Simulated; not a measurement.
# Tl4O4, HSE06: a self-consistent calculation at fixed positions

Program: an electronic-structure code (development build), plane waves with its own PAW datasets. The cell is a known structure type with other elements put in, at an estimated volume. It was generated, and needn't be a real material.

## Input

Lengths are in Å, energies in eV and positions fractional. Keys for the starting density, mixing and convergence are left out.

```yaml
crystal:
  lattice:
    - [-3.5224, 3.5224, 3.074414]
    - [3.5224, -3.5224, 3.074414]
    - [3.5224, 3.5224, -3.074414]
  atoms:
    - { symbol: Tl, position: [0.25, 0.25, 0.0] }
    - { symbol: Tl, position: [0.75, 0.75, 0.0] }
    - { symbol: Tl, position: [0.75, 0.25, 0.5] }
    - { symbol: Tl, position: [0.25, 0.75, 0.5] }
    - { symbol: O, position: [0.679, 0.179, 0.858] }
    - { symbol: O, position: [0.179, 0.321, 0.5] }
    - { symbol: O, position: [0.321, 0.821, 0.142] }
    - { symbol: O, position: [0.821, 0.679, 0.5] }
kpoints:
  mp_grid: { grid: [2, 2, 2], shift: [0, 0, 0] }
magnetization:
  spin_polarized: false
scf:
  occupations: { method: fermi_dirac }
hamiltonian:
  pseudopotentials: { kind: paw }
  xc: hse06
basis:
  ecutwfc: 420
```

## Result

The hybrid ran on the mesh above. Its free energy and density were then corrected to a 4×4×4 mesh, by adding the change that a PBE run showed between the two meshes.

- Free energy: -48050.3746 eV per cell, -6006.2968 eV per atom (its zero depends on the PAW datasets)
- Valence electrons: 76
- k-points at the start of the run: 4
- Spin: not polarised

Electrons near each atom are the smooth valence density's integral over a sphere (radii in Å: Tl 1.40, O 0.95). The spheres may overlap, only waves up to 11 Å⁻¹ are summed, and the values aren't ionic charges.

| Atom | Electrons |
|---|---|
| Tl 1 | 11.15 |
| Tl 2 | 11.15 |
| Tl 3 | 11.12 |
| Tl 4 | 11.12 |
| O 5 | 5.45 |
| O 6 | 5.45 |
| O 7 | 5.45 |
| O 8 | 5.45 |

Long-wave Fourier components of the smooth valence density, as its integral over the cell times exp(-iG·r), in electrons:

| h k l | d, Å | Re | Im |
|---|---|---|---|
| 0 0 1 | 4.981 | -3.88 | 0.00 |
| 1 -1 0 | 4.981 | -3.88 | 0.00 |
| 1 -1 1 | 3.522 | 19.7 | 0.00 |
| 1 -1 -1 | 3.522 | 19.7 | 0.00 |
| 1 1 -1 | 3.074 | -9.90 | 0.00 |
| 0 1 1 | 2.804 | 12.1 | 0.00 |
| 0 1 -2 | 2.804 | -12.1 | 0.00 |
| 1 0 1 | 2.804 | -12.1 | 0.00 |
| 1 0 -2 | 2.804 | 12.1 | 0.00 |
| 1 -2 0 | 2.804 | -12.1 | 0.00 |
| 1 -2 1 | 2.804 | 12.1 | 0.00 |
| 2 -1 0 | 2.804 | 12.1 | 0.00 |
| 2 -1 -1 | 2.804 | -12.1 | 0.00 |
| 0 2 -1 | 2.616 | -3.02 | 0.00 |

This state isn't known to be the ground state.
